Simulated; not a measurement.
# Sr6Ga2N6, BLYP: a self-consistent calculation at fixed positions

Program: an electronic-structure code (development build), plane waves with its own PAW datasets. The cell is strained, with displaced atoms. It was generated, and needn't be a real material.

## Input

Lengths are in Å, energies in eV and positions fractional. Keys for the starting density, mixing and convergence are left out.

```yaml
crystal:
  lattice:
    - [7.147164, -0.06877, -0.083679]
    - [-3.633138, 6.754534, 0.263384]
    - [-0.059692, 0.182486, 5.147765]
  atoms:
    - { symbol: Sr, position: [0.360536, 0.25528, 0.256653] }
    - { symbol: Sr, position: [0.066749, 0.348657, 0.741254] }
    - { symbol: Sr, position: [0.712501, 0.080359, 0.241618] }
    - { symbol: Sr, position: [0.623664, 0.700574, 0.794392] }
    - { symbol: Sr, position: [0.918755, 0.641241, 0.25474] }
    - { symbol: Sr, position: [0.261663, 0.909589, 0.762214] }
    - { symbol: Ga, position: [0.317281, 0.65787, 0.27632] }
    - { symbol: Ga, position: [0.673535, 0.34529, 0.732224] }
    - { symbol: "N", position: [0.09515, 0.416813, 0.271624] }
    - { symbol: "N", position: [0.701723, 0.092056, 0.719407] }
    - { symbol: "N", position: [0.568482, 0.701973, 0.247971] }
    - { symbol: "N", position: [0.915852, 0.600723, 0.746327] }
    - { symbol: "N", position: [0.29755, 0.911662, 0.272595] }
    - { symbol: "N", position: [0.356233, 0.308547, 0.773608] }
kpoints:
  mp_grid: { grid: [3, 3, 4], shift: [0.5, 0.0, 0.0] }
magnetization:
  spin_polarized: false
scf:
  occupations: { method: cold, width: 0.1575 }
  lower_state_search: "off"
hamiltonian:
  pseudopotentials: { kind: paw }
  xc: blyp
basis:
  ecutwfc: 420
```

## Result

- Free energy: -31243.9493 eV per cell, -2231.7107 eV per atom (its zero depends on the PAW datasets)
- Energy extrapolated to zero smearing: -31243.9493 eV per cell
- Valence electrons: 116
- k-points at the start of the run: 19
- Spin: not polarised

Electrons near each atom are the smooth valence density's integral over a sphere (radii in Å: Sr 1.40, Ga 1.40, N 1.02). The spheres may overlap, only waves up to 11 Å⁻¹ are summed, and the values aren't ionic charges.

| Atom | Electrons |
|---|---|
| Sr 1 | 8.21 |
| Sr 2 | 8.40 |
| Sr 3 | 8.20 |
| Sr 4 | 8.21 |
| Sr 5 | 8.26 |
| Sr 6 | 8.19 |
| Ga 7 | 13.67 |
| Ga 8 | 12.58 |
| N 9 | 4.92 |
| N 10 | 4.75 |
| N 11 | 5.02 |
| N 12 | 4.85 |
| N 13 | 4.83 |
| N 14 | 4.76 |

Long-wave Fourier components of the smooth valence density, as the integral over the cell of the density times exp(-iG·r), in electrons:

| h k l | d, Å | Re | Im |
|---|---|---|---|
| 0 1 0 | 6.707 | -14.9 | 0.28 |
| 1 -1 0 | 6.352 | -15.2 | -0.19 |
| 1 0 0 | 6.261 | -11.3 | -2.49 |
| 0 0 1 | 5.138 | -2.63 | -0.30 |
| 0 1 1 | 4.220 | 18.2 | -0.40 |
| 1 -1 -1 | 4.101 | -10.8 | -3.13 |
| 1 0 1 | 3.996 | -18.1 | 3.26 |
| 0 1 -1 | 3.951 | -15.5 | 3.27 |
| 1 0 -1 | 3.949 | 16.1 | -0.46 |
| 1 -1 1 | 3.897 | 19.4 | 2.15 |
| 1 -2 0 | 3.820 | -2.71 | -0.01 |
| 1 1 0 | 3.761 | -2.64 | -1.23 |
| 2 -1 0 | 3.572 | -5.32 | -2.99 |
| 0 2 0 | 3.354 | -14.3 | -2.38 |

This state isn't known to be the ground state.
